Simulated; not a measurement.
# Ta2CdSnTe4, PBE: a self-consistent calculation at fixed positions

Program: an electronic-structure code (development build), plane waves with its own PAW datasets. The cell is a known structure type with other elements put in, at an estimated volume. It was generated, and needn't be a real material.

## Input

Lengths are in Å, energies in eV and positions fractional. Keys for the starting density, mixing and convergence are left out.

```yaml
crystal:
  lattice:
    - [-4.107906, 4.107906, 3.518951]
    - [4.107906, -4.107906, 3.518951]
    - [4.107906, 4.107906, -3.518951]
  atoms:
    - { symbol: Ta, position: [0.5, 0.0, 0.5] }
    - { symbol: Ta, position: [0.0, 0.5, 0.5] }
    - { symbol: Cd, position: [0.5, 0.5, 0.0] }
    - { symbol: Sn, position: [0.0, 0.0, 0.0] }
    - { symbol: Te, position: [0.42166, 0.42166, 0.36418] }
    - { symbol: Te, position: [0.57834, 0.94252, 0.0] }
    - { symbol: Te, position: [0.05748, 0.05748, 0.63582] }
    - { symbol: Te, position: [0.94252, 0.57834, 0.0] }
kpoints:
  mp_grid: { grid: [4, 4, 3], shift: [0.5, 0.5, 0.0] }
magnetization:
  spin_polarized: false
scf:
  occupations: { method: fermi_dirac }
  lower_state_search: "off"
hamiltonian:
  pseudopotentials: { kind: paw }
  xc: pbe
basis:
  ecutwfc: 420
```

## Result

- Free energy: -62056.0692 eV per cell, -7757.0086 eV per atom (its zero depends on the PAW datasets)
- Energy extrapolated to zero smearing: -62055.8869 eV per cell
- Valence electrons: 124
- k-points at the start of the run: 16
- Spin: not polarised

Electrons near each atom are the smooth valence density's integral over a sphere (radii in Å: Ta 1.40, Cd 1.40, Sn 1.40, Te 1.40). The spheres may overlap, only waves up to 11 Å⁻¹ are summed, and the values aren't ionic charges.

| Atom | Electrons |
|---|---|
| Ta 1 | 10.64 |
| Ta 2 | 10.64 |
| Cd 3 | 18.80 |
| Sn 4 | 12.40 |
| Te 5 | 14.08 |
| Te 6 | 14.08 |
| Te 7 | 14.08 |
| Te 8 | 14.08 |

Long-wave Fourier components of the smooth valence density, as its integral over the cell times exp(-iG·r), in electrons:

| h k l | d, Å | Re | Im |
|---|---|---|---|
| 1 -1 0 | 5.809 | 17.7 | 0.00 |
| 0 0 1 | 5.809 | 17.7 | 0.00 |
| 0 1 0 | 5.345 | -4.51 | 0.00 |
| 0 1 -1 | 5.345 | -4.51 | 0.00 |
| 1 0 0 | 5.345 | -4.51 | 0.00 |
| 1 0 -1 | 5.345 | -4.51 | 0.00 |
| 1 -1 -1 | 4.108 | 12.5 | 0.00 |
| 1 -1 1 | 4.108 | 12.5 | 0.00 |
| 1 1 -1 | 3.519 | -3.11 | 0.00 |
| 0 1 1 | 3.257 | -6.19 | 27.5 |
| 1 -2 0 | 3.257 | -6.19 | 27.5 |
| 2 -1 -1 | 3.257 | -6.19 | -27.5 |
| 0 1 -2 | 3.257 | -6.19 | 27.5 |
| 1 0 1 | 3.257 | -6.19 | 27.5 |

This state isn't known to be the ground state.
